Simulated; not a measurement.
# O4Au2In2Ge, a composed functional: a self-consistent calculation at fixed positions

Program: an electronic-structure code (development build), plane waves with its own PAW datasets. The cell is a crystal's, with a point defect. It was generated, and needn't be a real material.

## Input

Lengths are in Å, energies in eV and positions fractional. Keys for the starting density, mixing and convergence are left out.

```yaml
crystal:
  lattice:
    - [1.703712, 3.002362, -0.020488]
    - [-1.667579, 2.981501, -0.064182]
    - [0.164104, -0.183594, 12.84501]
  atoms:
    - { symbol: O, position: [0.322497, 0.348813, 0.087573] }
    - { symbol: O, position: [0.668053, 0.643362, 0.580677] }
    - { symbol: O, position: [0.315674, 0.336126, 0.417848] }
    - { symbol: O, position: [0.621076, 0.714589, 0.915433] }
    - { symbol: Au, position: [0.350515, 0.337669, 0.254096] }
    - { symbol: Au, position: [0.710169, 0.636676, 0.740447] }
    - { symbol: In, position: [0.980967, 0.997936, 0.99851] }
    - { symbol: In, position: [0.925068, 0.056779, 0.499928] }
    - { symbol: Ge, position: [0.315272, 0.346389, 0.635535] }
kpoints:
  mp_grid: { grid: [6, 6, 2], shift: [0.0, 0.0, 0.0] }
magnetization:
  spin_polarized: false
scf:
  occupations: { method: fermi_dirac }
  lower_state_search: "off"
hamiltonian:
  pseudopotentials: { kind: paw }
  xc: { exchange: { b88: 0.89, rpw86: 0.11 }, correlation: pbesol }
basis:
  ecutwfc: 420
```

## Result

- Free energy: -44266.2527 eV per cell, -4918.4725 eV per atom (its zero depends on the PAW datasets)
- Energy extrapolated to zero smearing: -44266.2312 eV per cell
- Valence electrons: 102
- k-points at the start of the run: 40
- Spin: not polarised

Electrons near each atom are the smooth valence density's integral over a sphere (radii in Å: O 0.95, Au 1.40, In 1.40, Ge 1.40). The spheres may overlap, only waves up to 11 Å⁻¹ are summed, and the values aren't ionic charges.

| Atom | Electrons |
|---|---|
| O 1 | 5.60 |
| O 2 | 5.90 |
| O 3 | 5.66 |
| O 4 | 5.60 |
| Au 5 | 17.73 |
| Au 6 | 18.23 |
| In 7 | 11.44 |
| In 8 | 11.94 |
| Ge 9 | 13.92 |

Long-wave Fourier components of the smooth valence density, as its integral over the cell times exp(-iG·r), in electrons:

| h k l | d, Å | Re | Im |
|---|---|---|---|
| 0 0 1 | 12.838 | -10.7 | 10.1 |
| 0 0 2 | 6.419 | -1.87 | -13.5 |
| 0 0 3 | 4.279 | 12.3 | 6.79 |
| 0 0 4 | 3.209 | 21.4 | 4.75 |
| 1 1 0 | 2.991 | -9.91 | 10.9 |
| 1 0 0 | 2.952 | -8.54 | -3.83 |
| 1 1 -1 | 2.932 | -17.7 | 0.98 |
| 0 1 0 | 2.920 | -13.1 | -11.0 |
| 1 1 1 | 2.895 | 24.8 | -9.92 |
| 1 0 1 | 2.883 | -18.2 | 2.69 |
| 1 0 -1 | 2.872 | 23.3 | 1.96 |
| 0 1 -1 | 2.870 | 25.4 | 13.2 |
| 0 1 1 | 2.825 | -13.4 | 3.60 |
| 1 1 -2 | 2.741 | 14.1 | -5.41 |

This state isn't known to be the ground state.
